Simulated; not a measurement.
# CoCl2, HSE06: a self-consistent calculation at fixed positions

Program: an electronic-structure code (development build), plane waves with its own PAW datasets. The cell is a known structure type with other elements put in, at an estimated volume. It was generated, and needn't be a real material.

## Input

Lengths are in Å, energies in eV and positions fractional. Keys for the starting density, mixing and convergence are left out.

```yaml
crystal:
  lattice:
    - [3.51930502, 0.0, 0.0]
    - [-1.75965301, 3.04781136, 0.0]
    - [0.0, 0.0, 5.80621075]
  atoms:
    - { symbol: Co, position: [0.0, 0.0, 0.0], spin: 3.0 }
    - { symbol: Cl, position: [0.33333, 0.66667, 0.25] }
    - { symbol: Cl, position: [0.66667, 0.33333, 0.75] }
kpoints:
  mp_grid: { grid: [4, 4, 2], shift: [0, 0, 0] }
magnetization:
  spin_polarized: true
scf:
  occupations: { method: fermi_dirac, width: 0.012 }
hamiltonian:
  pseudopotentials: { kind: paw }
  xc: hse06
basis:
  ecutwfc: 420
```

## Result

The hybrid ran on the mesh above. Its free energy and density were then corrected to a 6×6×3 mesh, by adding the change that a PBE run showed between the two meshes.

- Free energy: -7288.0098 eV per cell, -2429.3366 eV per atom (its zero depends on the PAW datasets)
- Valence electrons: 31
- k-points at the start of the run: 8
- Spin: collinear
- Total spin moment of the cell: about 3.0 μB

Electrons near each atom are the smooth valence density's integral over a sphere (radii in Å: Co 1.39, Cl 1.28). The spheres may overlap, only waves up to 11 Å⁻¹ are summed, and the values aren't ionic charges. The spin moments are the program's own, from other spheres that don't overlap.

| Atom | Electrons | Spin moment, μB |
|---|---|---|
| Co 1 | 15.93 | 2.71 |
| Cl 2 | 6.26 | 0.11 |
| Cl 3 | 6.26 | 0.11 |

Long-wave Fourier components of the smooth valence density, as its integral over the cell times exp(-iG·r), in electrons:

| h k l | d, Å | Re | Im |
|---|---|---|---|
| 0 0 1 | 5.806 | 15.3 | 0.00 |
| 1 0 0 | 3.048 | 8.88 | 0.00 |
| 1 -1 0 | 3.048 | 8.88 | 0.00 |
| 0 1 0 | 3.048 | 8.88 | 0.00 |
| 0 0 2 | 2.903 | 5.57 | 0.00 |
| 1 0 1 | 2.699 | 6.57 | 0.00 |
| 1 0 -1 | 2.699 | 16.8 | 0.00 |
| 0 1 1 | 2.699 | 16.8 | 0.00 |
| 0 1 -1 | 2.699 | 6.57 | 0.00 |
| 1 -1 1 | 2.699 | 16.8 | 0.00 |
| 1 -1 -1 | 2.699 | 6.57 | 0.00 |
| 1 0 2 | 2.102 | 11.6 | 0.00 |
| 1 0 -2 | 2.102 | 11.7 | 0.00 |
| 0 1 2 | 2.102 | 11.7 | 0.00 |

This state isn't known to be the ground state.
